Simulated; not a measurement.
# CdCrF5, a composed functional: a self-consistent calculation at fixed positions

Program: an electronic-structure code (development build), plane waves with its own PAW datasets. The cell is a crystal's, with a point defect. It was generated, and needn't be a real material.

## Input

Lengths are in Å, energies in eV and positions fractional. Keys for the starting density, mixing and convergence are left out.

```yaml
crystal:
  lattice:
    - [2.498495, 4.298956, -0.090623]
    - [-2.550865, 4.329192, -0.035595]
    - [-0.032771, -2.942565, 4.623233]
  atoms:
    - { symbol: Cd, position: [0.525167, 0.511718, 0.521504] }
    - { symbol: Cr, position: [0.995464, 0.028623, 0.997537] }
    - { symbol: F, position: [0.267003, 0.597331, 0.8151] }
    - { symbol: F, position: [0.955482, 0.176931, 0.798844] }
    - { symbol: F, position: [0.732537, 0.386404, 0.225479] }
    - { symbol: F, position: [0.074402, 0.77456, 0.221457] }
    - { symbol: F, position: [0.367934, 0.031448, 0.244288] }
kpoints:
  mp_grid: { grid: [5, 4, 4], shift: [0.0, 0.5, 0.5] }
magnetization:
  spin_polarized: false
scf:
  occupations: { method: fermi_dirac }
  lower_state_search: "off"
hamiltonian:
  pseudopotentials: { kind: paw }
  xc: { exchange: { slater: 0.22, rpw86: 0.78 }, correlation: lyp }
basis:
  ecutwfc: 420
```

## Result

- Free energy: -15670.0944 eV per cell, -2238.5849 eV per atom (its zero depends on the PAW datasets)
- Energy extrapolated to zero smearing: -15669.9575 eV per cell
- Valence electrons: 69
- k-points at the start of the run: 40
- Spin: not polarised

Electrons near each atom are the smooth valence density's integral over a sphere (radii in Å: Cd 1.40, Cr 1.40, F 0.96). The spheres may overlap, only waves up to 11 Å⁻¹ are summed, and the values aren't ionic charges.

| Atom | Electrons |
|---|---|
| Cd 1 | 18.61 |
| Cr 2 | 16.34 |
| F 3 | 6.66 |
| F 4 | 7.01 |
| F 5 | 6.71 |
| F 6 | 6.69 |
| F 7 | 6.75 |

Long-wave Fourier components of the smooth valence density, as the integral over the cell of the density times exp(-iG·r), in electrons:

| h k l | d, Å | Re | Im |
|---|---|---|---|
| 0 0 1 | 4.579 | 1.79 | -4.75 |
| 0 1 0 | 4.179 | -5.23 | -1.70 |
| 1 1 -1 | 4.149 | 1.83 | -4.25 |
| 1 0 0 | 4.093 | 1.19 | -2.92 |
| 1 0 -1 | 3.722 | 24.7 | -6.03 |
| 0 1 -1 | 3.686 | 20.9 | 3.49 |
| 1 1 0 | 3.605 | 35.3 | -7.48 |
| 1 1 -2 | 2.726 | 14.1 | -0.80 |
| 0 1 1 | 2.708 | 21.7 | -7.61 |
| 1 0 1 | 2.648 | 24.4 | -0.89 |
| 1 -1 0 | 2.524 | 11.6 | -3.14 |
| 1 2 -1 | 2.512 | 8.44 | -12.7 |
| 2 1 -1 | 2.485 | 6.57 | -4.42 |
| 1 0 -2 | 2.357 | -9.96 | 0.62 |

This state isn't known to be the ground state. Spin polarisation was switched off, and a magnetic state may lie much lower.
